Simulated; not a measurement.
# S4Sb4I4, r2SCAN: a self-consistent calculation at fixed positions

Program: an electronic-structure code (development build), plane waves with its own PAW datasets. The cell matches entry 1537520 of the Crystallography Open Database, at 1.008 times its volume per atom.

## Input

Lengths are in Å, energies in eV and positions fractional. Keys for the starting density, mixing and convergence are left out.

```yaml
crystal:
  lattice:
    - [8.543996, 0.0, 0.0]
    - [0.0, 10.158531, 0.0]
    - [0.0, 0.0, 4.111548]
  atoms:
    - { symbol: S, position: [0.8404, 0.0498, 0.25] }
    - { symbol: S, position: [0.1596, 0.9502, 0.75] }
    - { symbol: S, position: [0.3404, 0.4502, 0.25] }
    - { symbol: S, position: [0.6596, 0.5498, 0.75] }
    - { symbol: Sb, position: [0.1189, 0.1243, 0.25] }
    - { symbol: Sb, position: [0.8811, 0.8757, 0.75] }
    - { symbol: Sb, position: [0.6189, 0.3757, 0.25] }
    - { symbol: Sb, position: [0.3811, 0.6243, 0.75] }
    - { symbol: I, position: [0.508, 0.8276, 0.25] }
    - { symbol: I, position: [0.492, 0.1724, 0.75] }
    - { symbol: I, position: [0.008, 0.6724, 0.25] }
    - { symbol: I, position: [0.992, 0.3276, 0.75] }
kpoints:
  mp_grid: { grid: [2, 2, 5], shift: [0.5, 0.0, 0.0] }
magnetization:
  spin_polarized: false
scf:
  occupations: { method: fermi_dirac, width: 0.0523 }
  lower_state_search: "off"
hamiltonian:
  pseudopotentials: { kind: paw }
  xc: r2scan
basis:
  ecutwfc: 500
```

## Result

- Free energy: -59736.1008 eV per cell, -4978.0084 eV per atom (its zero depends on the PAW datasets)
- Energy extrapolated to zero smearing: -59736.1008 eV per cell
- Valence electrons: 152
- k-points at the start of the run: 6
- Spin: not polarised

Electrons near each atom are the smooth valence density's integral over a sphere (radii in Å: S 1.32, Sb 1.40, I 1.40). The spheres may overlap, only waves up to 11 Å⁻¹ are summed, and the values aren't ionic charges.

| Atom | Electrons |
|---|---|
| S 1 | 5.27 |
| S 2 | 5.27 |
| S 3 | 5.27 |
| S 4 | 5.27 |
| Sb 5 | 12.86 |
| Sb 6 | 12.86 |
| Sb 7 | 12.86 |
| Sb 8 | 12.86 |
| I 9 | 15.08 |
| I 10 | 15.08 |
| I 11 | 15.08 |
| I 12 | 15.08 |

Long-wave Fourier components of the smooth valence density, as its integral over the cell times exp(-iG·r), in electrons:

| h k l | d, Å | Re | Im |
|---|---|---|---|
| 1 1 0 | 6.539 | 9.24 | 0.00 |
| 1 -1 0 | 6.539 | 9.24 | 0.00 |
| 0 2 0 | 5.079 | -16.3 | 0.00 |
| 1 2 0 | 4.366 | -24.3 | 0.00 |
| 1 -2 0 | 4.366 | 24.3 | 0.00 |
| 2 0 0 | 4.272 | 47.7 | 0.00 |
| 2 1 0 | 3.938 | -21.1 | 0.00 |
| 2 -1 0 | 3.938 | 21.1 | 0.00 |
| 0 1 1 | 3.811 | 9.06 | 0.00 |
| 0 1 -1 | 3.811 | -9.06 | 0.00 |
| 1 1 1 | 3.481 | -7.44 | 0.00 |
| 1 1 -1 | 3.481 | 7.44 | 0.00 |
| 1 -1 1 | 3.481 | -7.44 | 0.00 |
| 1 -1 -1 | 3.481 | 7.44 | 0.00 |

This state isn't known to be the ground state.
